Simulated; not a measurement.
# Ni2Se2Li, r2SCANh: a self-consistent calculation at fixed positions

Program: an electronic-structure code (development build), plane waves with its own PAW datasets. The cell is a known structure type with other elements put in, at an estimated volume. It was generated, and needn't be a real material.

## Input

Lengths are in Å, energies in eV and positions fractional. Keys for the starting density, mixing and convergence are left out.

```yaml
crystal:
  lattice:
    - [0.0, 4.071842, 0.0]
    - [4.071842, 0.0, 0.0]
    - [2.035921, 2.035921, -4.949879]
  atoms:
    - { symbol: Ni, position: [0.75, 0.25, 0.5], spin: 2.0 }
    - { symbol: Ni, position: [0.25, 0.75, 0.5], spin: 2.0 }
    - { symbol: Se, position: [0.375, 0.375, 0.25] }
    - { symbol: Se, position: [0.625, 0.625, 0.75] }
    - { symbol: Li, position: [0.0, 0.0, 0.0] }
kpoints:
  mp_grid: { grid: [3, 3, 2], shift: [0, 0, 0] }
magnetization:
  spin_polarized: true
scf:
  occupations: { method: gaussian, width: 0.2998 }
hamiltonian:
  pseudopotentials: { kind: paw }
  xc: r2scanh
basis:
  ecutwfc: 500
```

## Result

The hybrid ran on the mesh above. Its free energy and density were then corrected to a 5×5×4 mesh, by adding the change that an r2SCAN run showed between the two meshes.

- Free energy: -22850.2574 eV per cell, -4570.0515 eV per atom (its zero depends on the PAW datasets)
- Valence electrons: 71
- k-points at the start of the run: 8
- Spin: collinear
- Total spin moment of the cell: about 0.6 μB

Electrons near each atom are the smooth valence density's integral over a sphere (radii in Å: Ni 1.38, Se 1.40, Li 1.40). The spheres may overlap, only waves up to 11 Å⁻¹ are summed, and the values aren't ionic charges. The spin moments are the program's own, from other spheres that don't overlap.

| Atom | Electrons | Spin moment, μB |
|---|---|---|
| Ni 1 | 17.74 | 0.26 |
| Ni 2 | 17.74 | 0.26 |
| Se 3 | 15.26 | 0.04 |
| Se 4 | 15.26 | 0.04 |
| Li 5 | 2.36 | -0.01 |

Long-wave Fourier components of the smooth valence density, as its integral over the cell times exp(-iG·r), in electrons:

| h k l | d, Å | Re | Im |
|---|---|---|---|
| 0 0 1 | 4.950 | -30.0 | 0.00 |
| 0 1 0 | 3.766 | -15.4 | 0.00 |
| 0 1 1 | 3.766 | -15.4 | 0.00 |
| 1 0 0 | 3.766 | -15.4 | 0.00 |
| 1 0 1 | 3.766 | -15.4 | 0.00 |
| 1 1 1 | 2.879 | -4.00 | 0.00 |
| 1 -1 0 | 2.879 | -3.99 | 0.00 |
| 0 1 2 | 2.564 | 15.4 | 0.00 |
| 0 1 -1 | 2.564 | 15.4 | 0.00 |
| 1 0 2 | 2.564 | 15.4 | 0.00 |
| 1 0 -1 | 2.564 | 15.4 | 0.00 |
| 1 1 0 | 2.489 | 26.3 | 0.00 |
| 1 1 2 | 2.489 | 26.3 | 0.00 |
| 1 -1 1 | 2.489 | 26.3 | 0.00 |

This state isn't known to be the ground state.
